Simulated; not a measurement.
# Au2Si2Ce, PBE: a self-consistent calculation at fixed positions

Program: an electronic-structure code (development build), plane waves with its own PAW datasets. The cell matches entry 1510381 of the Crystallography Open Database, at 1.045 times its volume per atom.

## Input

Lengths are in Å, energies in eV and positions fractional. Keys for the starting density, mixing and convergence are left out.

```yaml
crystal:
  lattice:
    - [0.0, 4.389948, 0.0]
    - [4.389948, 0.0, 0.0]
    - [2.194974, 2.194974, -5.195685]
  atoms:
    - { symbol: Au, position: [0.75, 0.25, 0.5] }
    - { symbol: Au, position: [0.25, 0.75, 0.5] }
    - { symbol: Si, position: [0.39, 0.39, 0.22] }
    - { symbol: Si, position: [0.61, 0.61, 0.78] }
    - { symbol: Ce, position: [0.0, 0.0, 0.0] }
kpoints:
  mp_grid: { grid: [5, 5, 4], shift: [0.5, 0.5, 0.0] }
magnetization:
  spin_polarized: false
scf:
  occupations: { method: fermi_dirac }
  lower_state_search: "off"
hamiltonian:
  pseudopotentials: { kind: paw }
  xc: pbe
basis:
  ecutwfc: 420
```

## Result

- Free energy: -34148.8239 eV per cell, -6829.7648 eV per atom (its zero depends on the PAW datasets)
- Energy extrapolated to zero smearing: -34148.7033 eV per cell
- Valence electrons: 58
- k-points at the start of the run: 33
- Spin: not polarised

Electrons near each atom are the smooth valence density's integral over a sphere (radii in Å: Au 1.40, Si 1.40, Ce 1.40). The spheres may overlap, only waves up to 11 Å⁻¹ are summed, and the values aren't ionic charges.

| Atom | Electrons |
|---|---|
| Au 1 | 17.94 |
| Au 2 | 17.94 |
| Si 3 | 3.47 |
| Si 4 | 3.47 |
| Ce 5 | 9.25 |

Long-wave Fourier components of the smooth valence density, as its integral over the cell times exp(-iG·r), in electrons:

| h k l | d, Å | Re | Im |
|---|---|---|---|
| 0 0 1 | 5.196 | -22.5 | 0.00 |
| 0 1 0 | 4.044 | 3.71 | 0.00 |
| 0 1 1 | 4.044 | 3.70 | 0.00 |
| 1 0 0 | 4.044 | 3.71 | 0.00 |
| 1 0 1 | 4.044 | 3.70 | 0.00 |
| 1 1 1 | 3.104 | -17.1 | 0.00 |
| 1 -1 0 | 3.104 | -17.1 | 0.00 |
| 0 1 2 | 2.719 | 4.44 | 0.00 |
| 0 1 -1 | 2.719 | 4.44 | 0.00 |
| 1 0 2 | 2.719 | 4.44 | 0.00 |
| 1 0 -1 | 2.719 | 4.44 | 0.00 |
| 1 1 0 | 2.665 | 24.7 | 0.00 |
| 1 1 2 | 2.665 | 24.7 | 0.00 |
| 1 -1 1 | 2.665 | 24.7 | 0.00 |

This state isn't known to be the ground state.
